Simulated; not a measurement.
# PbTiO3, a composed functional: a self-consistent calculation at fixed positions

Program: an electronic-structure code (development build), plane waves with its own PAW datasets. The cell is strained, with displaced atoms. It was generated, and needn't be a real material.

## Input

Lengths are in Å, energies in eV and positions fractional. Keys for the starting density, mixing and convergence are left out.

```yaml
crystal:
  lattice:
    - [4.038885, 0.01232, 0.023659]
    - [0.01232, 3.95269, 0.043497]
    - [0.023659, 0.043497, 3.928645]
  atoms:
    - { symbol: Pb, position: [0.001882, 0.002825, 0.00244] }
    - { symbol: Ti, position: [0.501042, 0.490546, 0.498214], spin: 1.0 }
    - { symbol: O, position: [0.001511, 0.507399, 0.502935] }
    - { symbol: O, position: [0.502012, 0.996075, 0.502485] }
    - { symbol: O, position: [0.502928, 0.489817, 0.996604] }
kpoints:
  mp_grid: { grid: [3, 3, 3], shift: [0, 0, 0] }
magnetization:
  spin_polarized: true
scf:
  occupations: { method: fermi_dirac }
hamiltonian:
  pseudopotentials: { kind: paw }
  xc: { exchange: pbe, correlation: pbe, exx: { coeff: 0.406 } }
basis:
  ecutwfc: 420
```

## Result

The hybrid ran on the mesh above. Its free energy and density were then corrected to a 5×5×5 mesh, by adding the change that a PBE run showed between the two meshes.

- Free energy: -16112.3627 eV per cell, -3222.4725 eV per atom (its zero depends on the PAW datasets)
- Valence electrons: 44
- k-points at the start of the run: 14
- Spin: collinear, with every site's spin moment under 0.01 μB

Electrons near each atom are the smooth valence density's integral over a sphere (radii in Å: Pb 1.40, Ti 1.40, O 0.95). The spheres may overlap, only waves up to 11 Å⁻¹ are summed, and the values aren't ionic charges.

| Atom | Electrons |
|---|---|
| Pb 1 | 11.71 |
| Ti 2 | 11.61 |
| O 3 | 5.73 |
| O 4 | 5.76 |
| O 5 | 5.77 |

Long-wave Fourier components of the smooth valence density, as the integral over the cell of the density times exp(-iG·r), in electrons:

| h k l | d, Å | Re | Im |
|---|---|---|---|
| 1 0 0 | 4.039 | -4.29 | 0.06 |
| 0 1 0 | 3.952 | -4.26 | -0.63 |
| 0 0 1 | 3.928 | -4.29 | 0.05 |
| 1 1 0 | 2.833 | 9.31 | 0.55 |
| 1 0 1 | 2.832 | 9.31 | -0.17 |
| 0 1 1 | 2.817 | 9.24 | -0.45 |
| 1 -1 0 | 2.816 | 9.24 | -0.76 |
| 1 0 -1 | 2.799 | 9.21 | 0.06 |
| 0 1 -1 | 2.756 | 9.05 | -0.17 |
| 1 1 1 | 2.324 | 11.0 | -0.65 |
| 1 -1 -1 | 2.297 | 10.8 | 0.29 |
| 1 -1 1 | 2.281 | 10.7 | -0.09 |
| 1 1 -1 | 2.272 | 10.6 | -0.26 |
| 2 0 0 | 2.019 | 18.4 | -0.42 |

This state isn't known to be the ground state. A hybrid can settle in a wrong state on a partly filled d or f shell, so these values are doubtful.
